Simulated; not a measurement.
# YbLiRb2F6, r2SCAN: a self-consistent calculation at fixed positions

Program: an electronic-structure code (development build), plane waves with its own PAW datasets. The cell is a known structure type with other elements put in, at an estimated volume. It was generated, and needn't be a real material.

## Input

Lengths are in Å, energies in eV and positions fractional. Keys for the starting density, mixing and convergence are left out.

```yaml
crystal:
  lattice:
    - [0.0, 4.26145458, 4.26145458]
    - [4.26145458, 0.0, 4.26145458]
    - [4.26145458, 4.26145458, 0.0]
  atoms:
    - { symbol: Yb, position: [0.0, 0.0, 0.0], spin: 1.0 }
    - { symbol: Li, position: [0.5, 0.5, 0.5] }
    - { symbol: Rb, position: [0.25, 0.25, 0.25] }
    - { symbol: Rb, position: [0.75, 0.75, 0.75] }
    - { symbol: F, position: [0.7405282, 0.2594718, 0.2594718] }
    - { symbol: F, position: [0.2594718, 0.7405282, 0.7405282] }
    - { symbol: F, position: [0.2594718, 0.7405282, 0.2594718] }
    - { symbol: F, position: [0.7405282, 0.2594718, 0.7405282] }
    - { symbol: F, position: [0.2594718, 0.2594718, 0.7405282] }
    - { symbol: F, position: [0.7405282, 0.7405282, 0.2594718] }
kpoints:
  mp_grid: { grid: [4, 4, 4], shift: [0.0, 0.0, 0.0] }
magnetization:
  spin_polarized: true
scf:
  occupations: { method: fermi_dirac, width: 0.0504 }
hamiltonian:
  pseudopotentials: { kind: paw }
  xc: r2scan
basis:
  ecutwfc: 500
```

## Result

- Free energy: -25442.6988 eV per cell, -2544.2699 eV per atom (its zero depends on the PAW datasets)
- Energy extrapolated to zero smearing: -25442.6988 eV per cell
- Valence electrons: 87
- k-points at the start of the run: 36 (the crystal's symmetry wasn't imposed)
- Spin: collinear
- Total spin moment of the cell: about 1.0 μB

Electrons near each atom are the smooth valence density's integral over a sphere (radii in Å: Yb 1.40, Li 1.40, Rb 1.40, F 0.96). The spheres may overlap, only waves up to 11 Å⁻¹ are summed, and the values aren't ionic charges. The spin moments are the program's own, from other spheres that don't overlap.

| Atom | Electrons | Spin moment, μB |
|---|---|---|
| Yb 1 | 21.95 | 0.96 |
| Li 2 | 3.27 | 0.00 |
| Rb 3 | 7.47 | 0.00 |
| Rb 4 | 7.47 | 0.00 |
| F 5 | 6.73 | 0.01 |
| F 6 | 6.73 | 0.01 |
| F 7 | 6.73 | 0.01 |
| F 8 | 6.73 | 0.01 |
| F 9 | 6.73 | 0.01 |
| F 10 | 6.73 | 0.01 |

Long-wave Fourier components of the smooth valence density, as its integral over the cell times exp(-iG·r), in electrons:

| h k l | d, Å | Re | Im |
|---|---|---|---|
| 0 0 1 | 4.921 | 15.3 | 0.00 |
| 0 1 0 | 4.921 | 15.3 | 0.00 |
| 1 0 0 | 4.921 | 15.3 | 0.00 |
| 1 1 1 | 4.921 | 15.3 | 0.00 |
| 0 1 1 | 4.261 | 22.3 | 0.00 |
| 1 0 1 | 4.261 | 22.3 | 0.00 |
| 1 1 0 | 4.261 | 22.3 | 0.00 |
| 0 1 -1 | 3.013 | 15.6 | 0.00 |
| 1 0 -1 | 3.013 | 15.6 | 0.00 |
| 1 1 2 | 3.013 | 15.6 | 0.00 |
| 1 2 1 | 3.013 | 15.6 | 0.00 |
| 1 -1 0 | 3.013 | 15.6 | 0.00 |
| 2 1 1 | 3.013 | 15.6 | 0.00 |
| 0 1 2 | 2.570 | 13.6 | 0.00 |

This state isn't known to be the ground state.
